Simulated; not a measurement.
# Ti2B2O6, PBE +U: a self-consistent calculation at fixed positions

Program: an electronic-structure code (development build), plane waves with its own PAW datasets. The cell is a known structure type with other elements put in, at an estimated volume. It was generated, and needn't be a real material.

## Input

Lengths are in Å, energies in eV and positions fractional. Keys for the starting density, mixing and convergence are left out.

```yaml
crystal:
  lattice:
    - [2.216448, 3.838995, 0.0]
    - [-2.216448, 3.838995, 0.0]
    - [0.0, -2.55933, 4.587817]
  atoms:
    - { symbol: Ti, position: [0.0, 0.0, 0.0], spin: 1.0 }
    - { symbol: Ti, position: [0.5, 0.5, 0.5], spin: -1.0 }
    - { symbol: B, position: [0.25, 0.25, 0.75], spin: 0.0 }
    - { symbol: B, position: [0.75, 0.75, 0.25], spin: 0.0 }
    - { symbol: O, position: [0.55201, 0.25, 0.75], spin: 0.0 }
    - { symbol: O, position: [0.94799, 0.55201, 0.75], spin: 0.0 }
    - { symbol: O, position: [0.25, 0.94799, 0.75], spin: 0.0 }
    - { symbol: O, position: [0.44799, 0.75, 0.25], spin: 0.0 }
    - { symbol: O, position: [0.05201, 0.44799, 0.25], spin: 0.0 }
    - { symbol: O, position: [0.75, 0.05201, 0.25], spin: 0.0 }
kpoints:
  mp_grid: { grid: [5, 5, 4], shift: [0.5, 0.5, 0.5] }
magnetization:
  spin_polarized: true
scf:
  occupations: { method: fermi_dirac }
hamiltonian:
  pseudopotentials: { kind: paw }
  xc: pbe
  hubbard:
    projectors: all-electron-ortho-atomic
    sites: [{ species: Ti, l: d, u: 3.07, j: 0.69 }]
    double_counting: amf
basis:
  ecutwfc: 420
```

## Result

- Free energy: -8725.2504 eV per cell, -872.5250 eV per atom (its zero depends on the PAW datasets)
- Energy extrapolated to zero smearing: -8725.2499 eV per cell
- Valence electrons: 66
- k-points at the start of the run: 50 (the crystal's symmetry wasn't imposed)
- Spin: collinear
- Total spin moment of the cell: about 0.0 μB

Electrons near each atom are the smooth valence density's integral over a sphere (radii in Å: Ti 1.40, B 1.15, O 0.95). The spheres may overlap, only waves up to 11 Å⁻¹ are summed, and the values aren't ionic charges. The spin moments are the program's own, from other spheres that don't overlap.

| Atom | Electrons | Spin moment, μB |
|---|---|---|
| Ti 1 | 12.39 | 0.58 |
| Ti 2 | 12.39 | -0.58 |
| B 3 | 5.89 | 0.00 |
| B 4 | 5.89 | 0.00 |
| O 5 | 6.06 | 0.00 |
| O 6 | 6.06 | 0.00 |
| O 7 | 6.06 | 0.00 |
| O 8 | 6.06 | 0.00 |
| O 9 | 6.06 | 0.00 |
| O 10 | 6.06 | 0.00 |

Long-wave Fourier components of the smooth valence density, as its integral over the cell times exp(-iG·r), in electrons:

| h k l | d, Å | Re | Im |
|---|---|---|---|
| 0 1 0 | 3.698 | 0.04 | 0.00 |
| 1 0 0 | 3.698 | -0.04 | 0.00 |
| 0 1 -1 | 3.353 | 9.58 | 0.00 |
| 1 0 -1 | 3.353 | 9.58 | 0.00 |
| 1 1 0 | 3.353 | 9.50 | 0.00 |
| 0 1 1 | 2.562 | 17.6 | 0.00 |
| 1 0 1 | 2.562 | 17.6 | 0.00 |
| 1 1 -2 | 2.562 | 17.6 | 0.00 |
| 0 0 2 | 2.294 | -11.9 | 0.00 |
| 0 1 -2 | 2.237 | -0.17 | 0.00 |
| 1 0 -2 | 2.237 | 0.17 | 0.00 |
| 1 -1 0 | 2.216 | 2.21 | 0.00 |
| 1 2 -1 | 2.216 | 2.13 | 0.00 |
| 2 1 -1 | 2.216 | 2.13 | 0.00 |

This state isn't known to be the ground state.
